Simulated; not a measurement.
# S4Rh3, LDA: a self-consistent calculation at fixed positions

Program: an electronic-structure code (development build), plane waves with its own PAW datasets. The cell is a known structure type with other elements put in, at an estimated volume. It was generated, and needn't be a real material.

## Input

Lengths are in Å, energies in eV and positions fractional. Keys for the starting density, mixing and convergence are left out.

```yaml
crystal:
  lattice:
    - [-3.59677901, 3.59677901, 3.59677901]
    - [3.59677901, -3.59677901, 3.59677901]
    - [3.59677901, 3.59677901, -3.59677901]
  atoms:
    - { symbol: S, position: [0.5, 0.5, 0.5] }
    - { symbol: S, position: [0.0, 0.0, 0.5] }
    - { symbol: S, position: [0.5, 0.0, 0.0] }
    - { symbol: S, position: [0.0, 0.5, 0.0] }
    - { symbol: Rh, position: [0.0, 0.5, 0.5] }
    - { symbol: Rh, position: [0.5, 0.0, 0.5] }
    - { symbol: Rh, position: [0.5, 0.5, 0.0] }
kpoints:
  mp_grid: { grid: [4, 4, 4], shift: [0.0, 0.0, 0.0] }
magnetization:
  spin_polarized: false
scf:
  occupations: { method: fermi_dirac, width: 0.1386 }
  lower_state_search: "off"
hamiltonian:
  pseudopotentials: { kind: paw }
  xc: lda
basis:
  ecutwfc: 420
```

## Result

- Free energy: -22301.9180 eV per cell, -3185.9883 eV per atom (its zero depends on the PAW datasets)
- Energy extrapolated to zero smearing: -22301.5129 eV per cell
- Valence electrons: 75
- k-points at the start of the run: 8
- Spin: not polarised

Electrons near each atom are the smooth valence density's integral over a sphere (radii in Å: S 1.32, Rh 1.40). The spheres may overlap, only waves up to 11 Å⁻¹ are summed, and the values aren't ionic charges.

| Atom | Electrons |
|---|---|
| S 1 | 4.77 |
| S 2 | 4.77 |
| S 3 | 4.77 |
| S 4 | 4.77 |
| Rh 5 | 15.51 |
| Rh 6 | 15.51 |
| Rh 7 | 15.51 |

Long-wave Fourier components of the smooth valence density, as its integral over the cell times exp(-iG·r), in electrons:

| h k l | d, Å | Re | Im |
|---|---|---|---|
| 0 0 1 | 5.087 | -14.1 | 0.00 |
| 0 1 0 | 5.087 | -14.1 | 0.00 |
| 0 1 -1 | 5.087 | -14.1 | 0.00 |
| 1 0 0 | 5.087 | -14.1 | 0.00 |
| 1 0 -1 | 5.087 | -14.1 | 0.00 |
| 1 -1 0 | 5.087 | -14.1 | 0.00 |
| 1 1 -1 | 3.597 | 23.2 | 0.00 |
| 1 -1 1 | 3.597 | 23.2 | 0.00 |
| 1 -1 -1 | 3.597 | 23.2 | 0.00 |
| 0 1 1 | 2.937 | -10.4 | 0.00 |
| 0 1 -2 | 2.937 | -10.4 | 0.00 |
| 0 2 -1 | 2.937 | -10.4 | 0.00 |
| 1 0 1 | 2.937 | -10.4 | 0.00 |
| 1 0 -2 | 2.937 | -10.4 | 0.00 |

This state isn't known to be the ground state.
